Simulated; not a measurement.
# Hg2Br6Rb2, a composed functional: a self-consistent calculation at fixed positions

Program: an electronic-structure code (development build), plane waves with its own PAW datasets. The cell is a known structure type with other elements put in, at an estimated volume. It was generated, and needn't be a real material.

## Input

Lengths are in Å, energies in eV and positions fractional. Keys for the starting density, mixing and convergence are left out.

```yaml
crystal:
  lattice:
    - [3.413276, 5.911964, 0.0]
    - [-3.413276, 5.911964, 0.0]
    - [0.0, 0.0, 5.867037]
  atoms:
    - { symbol: Hg, position: [0.0, 0.0, 0.0] }
    - { symbol: Hg, position: [0.0, 0.0, 0.5] }
    - { symbol: Br, position: [0.19, 0.62, 0.25] }
    - { symbol: Br, position: [0.38, 0.81, 0.75] }
    - { symbol: Br, position: [0.19, 0.19, 0.25] }
    - { symbol: Br, position: [0.81, 0.38, 0.75] }
    - { symbol: Br, position: [0.62, 0.19, 0.25] }
    - { symbol: Br, position: [0.81, 0.81, 0.75] }
    - { symbol: Rb, position: [0.6667, 0.6666, 0.25] }
    - { symbol: Rb, position: [0.3334, 0.3333, 0.75] }
kpoints:
  mp_grid: { grid: [3, 3, 3], shift: [0.0, 0.0, 0.0] }
magnetization:
  spin_polarized: false
scf:
  occupations: { method: cold, width: 0.0232 }
  lower_state_search: "off"
hamiltonian:
  pseudopotentials: { kind: paw }
  xc: { exchange: pbe, correlation: lda }
basis:
  ecutwfc: 420
```

## Result

- Free energy: -51374.9663 eV per cell, -5137.4966 eV per atom (its zero depends on the PAW datasets)
- Energy extrapolated to zero smearing: -51374.9663 eV per cell
- Valence electrons: 100
- k-points at the start of the run: 8
- Spin: not polarised

Electrons near each atom are the smooth valence density's integral over a sphere (radii in Å: Hg 1.40, Br 1.40, Rb 1.40). The spheres may overlap, only waves up to 11 Å⁻¹ are summed, and the values aren't ionic charges.

| Atom | Electrons |
|---|---|
| Hg 1 | 18.69 |
| Hg 2 | 18.69 |
| Br 3 | 6.27 |
| Br 4 | 6.27 |
| Br 5 | 6.27 |
| Br 6 | 6.27 |
| Br 7 | 6.27 |
| Br 8 | 6.27 |
| Rb 9 | 7.51 |
| Rb 10 | 7.51 |

Long-wave Fourier components of the smooth valence density, as its integral over the cell times exp(-iG·r), in electrons:

| h k l | d, Å | Re | Im |
|---|---|---|---|
| 0 1 0 | 5.912 | 27.8 | 0.00 |
| 1 0 0 | 5.912 | 27.8 | 0.00 |
| 1 1 0 | 5.912 | 27.9 | 0.00 |
| 0 1 1 | 4.164 | -0.49 | 0.00 |
| 0 1 -1 | 4.164 | 0.49 | 0.00 |
| 1 0 1 | 4.164 | -0.49 | 0.00 |
| 1 0 -1 | 4.164 | 0.49 | 0.00 |
| 1 1 1 | 4.164 | 0.48 | 0.00 |
| 1 1 -1 | 4.164 | -0.48 | 0.00 |
| 1 -1 0 | 3.413 | 31.2 | -0.01 |
| 1 2 0 | 3.413 | 31.2 | 0.00 |
| 2 1 0 | 3.413 | 31.2 | 0.00 |
| 0 2 0 | 2.956 | 12.7 | 0.00 |
| 2 0 0 | 2.956 | 12.7 | 0.00 |

This state isn't known to be the ground state.
